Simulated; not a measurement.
# Li9Ti4, a composed functional: a self-consistent calculation at fixed positions

Program: an electronic-structure code (development build), plane waves with its own PAW datasets. The cell is a known structure type with other elements put in, at an estimated volume. It was generated, and needn't be a real material.

## Input

Lengths are in Å, energies in eV and positions fractional. Keys for the starting density, mixing and convergence are left out.

```yaml
crystal:
  lattice:
    - [0.0, 4.5631872, 0.0]
    - [-8.04319099, -2.28159411, 5.24662119]
    - [1.67143443, 0.0, 5.24662119]
  atoms:
    - { symbol: Li, position: [0.7674, 0.5348, 0.8432] }
    - { symbol: Li, position: [0.2326, 0.4652, 0.1568] }
    - { symbol: Ti, position: [0.8495, 0.699, 0.214] }
    - { symbol: Ti, position: [0.1505, 0.301, 0.786] }
    - { symbol: Li, position: [0.9137, 0.8274, 0.6416] }
    - { symbol: Li, position: [0.0863, 0.1726, 0.3584] }
    - { symbol: Li, position: [0.5436, 0.0872, 0.6738] }
    - { symbol: Li, position: [0.4564, 0.9128, 0.3262] }
    - { symbol: Ti, position: [0.6147, 0.2294, 0.0642] }
    - { symbol: Ti, position: [0.3853, 0.7706, 0.9358] }
    - { symbol: Li, position: [0.692, 0.384, 0.472] }
    - { symbol: Li, position: [0.308, 0.616, 0.528] }
    - { symbol: Li, position: [0.0, 0.0, 0.0] }
kpoints:
  mp_grid: { grid: [4, 2, 4], shift: [0.0, 0.0, 0.0] }
magnetization:
  spin_polarized: false
scf:
  occupations: { method: fermi_dirac }
  lower_state_search: "off"
hamiltonian:
  pseudopotentials: { kind: paw }
  xc: { exchange: rpbe, correlation: pbe }
basis:
  ecutwfc: 420
```

## Result

- Free energy: -11859.7088 eV per cell, -912.2853 eV per atom (its zero depends on the PAW datasets)
- Energy extrapolated to zero smearing: -11859.4144 eV per cell
- Valence electrons: 75
- k-points at the start of the run: 20
- Spin: not polarised

Electrons near each atom are the smooth valence density's integral over a sphere (radii in Å: Li 1.40, Ti 1.40). The spheres may overlap, only waves up to 11 Å⁻¹ are summed, and the values aren't ionic charges.

| Atom | Electrons |
|---|---|
| Li 1 | 2.72 |
| Li 2 | 2.72 |
| Ti 3 | 10.66 |
| Ti 4 | 10.66 |
| Li 5 | 2.72 |
| Li 6 | 2.72 |
| Li 7 | 2.67 |
| Li 8 | 2.67 |
| Ti 9 | 10.66 |
| Ti 10 | 10.66 |
| Li 11 | 2.73 |
| Li 12 | 2.73 |
| Li 13 | 2.71 |

Long-wave Fourier components of the smooth valence density, as its integral over the cell times exp(-iG·r), in electrons:

| h k l | d, Å | Re | Im |
|---|---|---|---|
| 0 1 0 | 9.256 | -3.65 | 0.00 |
| 0 0 1 | 5.308 | 18.0 | 0.00 |
| 0 1 1 | 5.247 | 9.13 | 0.00 |
| 0 2 0 | 4.628 | -26.9 | 0.00 |
| 1 0 0 | 4.431 | -2.37 | 0.00 |
| 1 -1 0 | 4.431 | -2.37 | 0.00 |
| 0 1 -1 | 4.152 | -6.49 | 0.00 |
| 0 2 1 | 4.066 | -23.5 | 0.00 |
| 1 -2 0 | 3.669 | -5.14 | 0.00 |
| 1 1 0 | 3.669 | -5.14 | 0.00 |
| 1 -1 -1 | 3.513 | 5.82 | 0.00 |
| 1 0 1 | 3.513 | 5.82 | 0.00 |
| 1 -1 1 | 3.299 | -16.2 | 0.00 |
| 1 0 -1 | 3.299 | -16.2 | 0.00 |

This state isn't known to be the ground state.
